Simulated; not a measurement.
# AuReEu, a composed functional: a self-consistent calculation at fixed positions

Program: an electronic-structure code (development build), plane waves with its own PAW datasets. The cell is a known structure type with other elements put in, then strained and with its atoms displaced. It was generated, and needn't be a real material.

## Input

Lengths are in Å, energies in eV and positions fractional. Keys for the starting density, mixing and convergence are left out.

```yaml
crystal:
  lattice:
    - [0.005514, 3.148512, 3.171638]
    - [3.168501, 0.004557, 3.172594]
    - [3.176422, 3.15739, -0.003364]
  atoms:
    - { symbol: Au, position: [0.234654, 0.219128, 0.272902] }
    - { symbol: Re, position: [0.973658, 0.04308, 0.997114], spin: 2.0 }
    - { symbol: Eu, position: [0.484999, 0.461649, 0.509572], spin: 7.0 }
kpoints:
  mp_grid: { grid: [3, 3, 3], shift: [0, 0, 0] }
magnetization:
  spin_polarized: true
scf:
  occupations: { method: fermi_dirac }
hamiltonian:
  pseudopotentials: { kind: paw }
  xc:
    exchange: pbe
    correlation: pbe
    exx: [{ coeff: 0.245, omega: 0.613 }, { coeff: 0.096 }]
basis:
  ecutwfc: 420
```

## Result

The hybrid ran on the mesh above. Its free energy and density were then corrected to a 5×5×5 mesh, by adding the change that a PBE run showed between the two meshes.

- Free energy: -32783.2725 eV per cell, -10927.7575 eV per atom (its zero depends on the PAW datasets)
- Valence electrons: 51
- k-points at the start of the run: 14
- Spin: collinear
- Total spin moment of the cell: about 4.1 μB

Electrons near each atom are the smooth valence density's integral over a sphere (radii in Å: Au 1.40, Re 1.40, Eu 1.40). The spheres may overlap, only waves up to 11 Å⁻¹ are summed, and the values aren't ionic charges. The spin moments are the program's own, from other spheres that don't overlap.

| Atom | Electrons | Spin moment, μB |
|---|---|---|
| Au 1 | 18.31 | -0.16 |
| Re 2 | 13.54 | -2.11 |
| Eu 3 | 15.18 | 6.62 |

Long-wave Fourier components of the smooth valence density, as its integral over the cell times exp(-iG·r), in electrons:

| h k l | d, Å | Re | Im |
|---|---|---|---|
| 0 0 1 | 3.662 | -3.47 | -12.6 |
| 1 1 1 | 3.657 | -3.12 | 9.47 |
| 0 1 0 | 3.650 | 1.05 | -18.7 |
| 1 0 0 | 3.648 | -0.32 | -12.9 |
| 1 1 0 | 3.174 | 6.55 | -1.09 |
| 0 1 1 | 3.170 | 6.22 | -0.96 |
| 1 0 1 | 3.151 | 6.47 | 2.51 |
| 1 0 -1 | 2.244 | 20.7 | 3.91 |
| 1 2 1 | 2.242 | 19.3 | 4.33 |
| 1 1 2 | 2.239 | 20.8 | 1.14 |
| 0 1 -1 | 2.237 | 20.0 | 3.27 |
| 2 1 1 | 2.235 | 20.2 | 4.98 |
| 1 -1 0 | 2.230 | 20.2 | 0.51 |
| 1 1 -1 | 1.914 | 1.76 | -8.47 |

This state isn't known to be the ground state.
